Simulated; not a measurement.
# Gd4Pb2Pd4, PBE: a self-consistent calculation at fixed positions

Program: an electronic-structure code (development build), plane waves with its own PAW datasets. The cell is a known structure type with other elements put in, then strained and with its atoms displaced. It was generated, and needn't be a real material.

## Input

Lengths are in Å, energies in eV and positions fractional. Keys for the starting density, mixing and convergence are left out.

```yaml
crystal:
  lattice:
    - [7.788044, 0.017955, -0.134912]
    - [0.017955, 8.265102, 0.091216]
    - [-0.063379, 0.042851, 3.700471]
  atoms:
    - { symbol: Gd, position: [0.177507, 0.678336, 0.514936] }
    - { symbol: Gd, position: [0.321003, 0.17086, 0.507942] }
    - { symbol: Gd, position: [0.82734, 0.318507, 0.502901] }
    - { symbol: Gd, position: [0.679455, 0.820289, 0.495501] }
    - { symbol: Pb, position: [0.000639, 0.995994, 0.991738] }
    - { symbol: Pb, position: [0.504505, 0.504036, 0.016555] }
    - { symbol: Pd, position: [0.376677, 0.869884, 0.983434] }
    - { symbol: Pd, position: [0.122482, 0.378677, 0.999131] }
    - { symbol: Pd, position: [0.63266, 0.113782, 0.007844] }
    - { symbol: Pd, position: [0.880347, 0.607108, 0.005956] }
kpoints:
  mp_grid: { grid: [3, 2, 5], shift: [0.5, 0.5, 0.0] }
magnetization:
  spin_polarized: false
scf:
  occupations: { method: fermi_dirac }
  lower_state_search: "off"
hamiltonian:
  pseudopotentials: { kind: paw }
  xc: pbe
basis:
  ecutwfc: 420
```

## Result

- Free energy: -89012.7915 eV per cell, -8901.2792 eV per atom (its zero depends on the PAW datasets)
- Energy extrapolated to zero smearing: -89011.0664 eV per cell
- Valence electrons: 172
- k-points at the start of the run: 15
- Spin: not polarised

Electrons near each atom are the smooth valence density's integral over a sphere (radii in Å: Gd 1.40, Pb 1.40, Pd 1.40). The spheres may overlap, only waves up to 11 Å⁻¹ are summed, and the values aren't ionic charges.

| Atom | Electrons |
|---|---|
| Gd 1 | 15.87 |
| Gd 2 | 15.84 |
| Gd 3 | 15.87 |
| Gd 4 | 15.86 |
| Pb 5 | 12.07 |
| Pb 6 | 12.05 |
| Pd 7 | 17.31 |
| Pd 8 | 17.32 |
| Pd 9 | 17.29 |
| Pd 10 | 17.32 |

Long-wave Fourier components of the smooth valence density, as its integral over the cell times exp(-iG·r), in electrons:

| h k l | d, Å | Re | Im |
|---|---|---|---|
| 0 1 0 | 8.263 | -0.26 | 1.03 |
| 1 0 0 | 7.785 | 1.81 | 0.57 |
| 1 1 0 | 5.681 | -20.3 | -2.40 |
| 1 -1 0 | 5.652 | -23.3 | 2.56 |
| 0 2 0 | 4.132 | -7.71 | -0.74 |
| 2 0 0 | 3.892 | -11.8 | -0.08 |
| 0 0 1 | 3.698 | 22.8 | 1.48 |
| 1 2 0 | 3.657 | 3.90 | 3.42 |
| 1 -2 0 | 3.642 | -1.68 | 1.76 |
| 2 1 0 | 3.528 | -3.86 | 0.26 |
| 2 -1 0 | 3.514 | -1.21 | -1.76 |
| 0 1 1 | 3.405 | -2.49 | 1.96 |
| 1 0 -1 | 3.386 | -3.06 | -0.28 |
| 0 1 -1 | 3.347 | -0.46 | -1.34 |

This state isn't known to be the ground state.
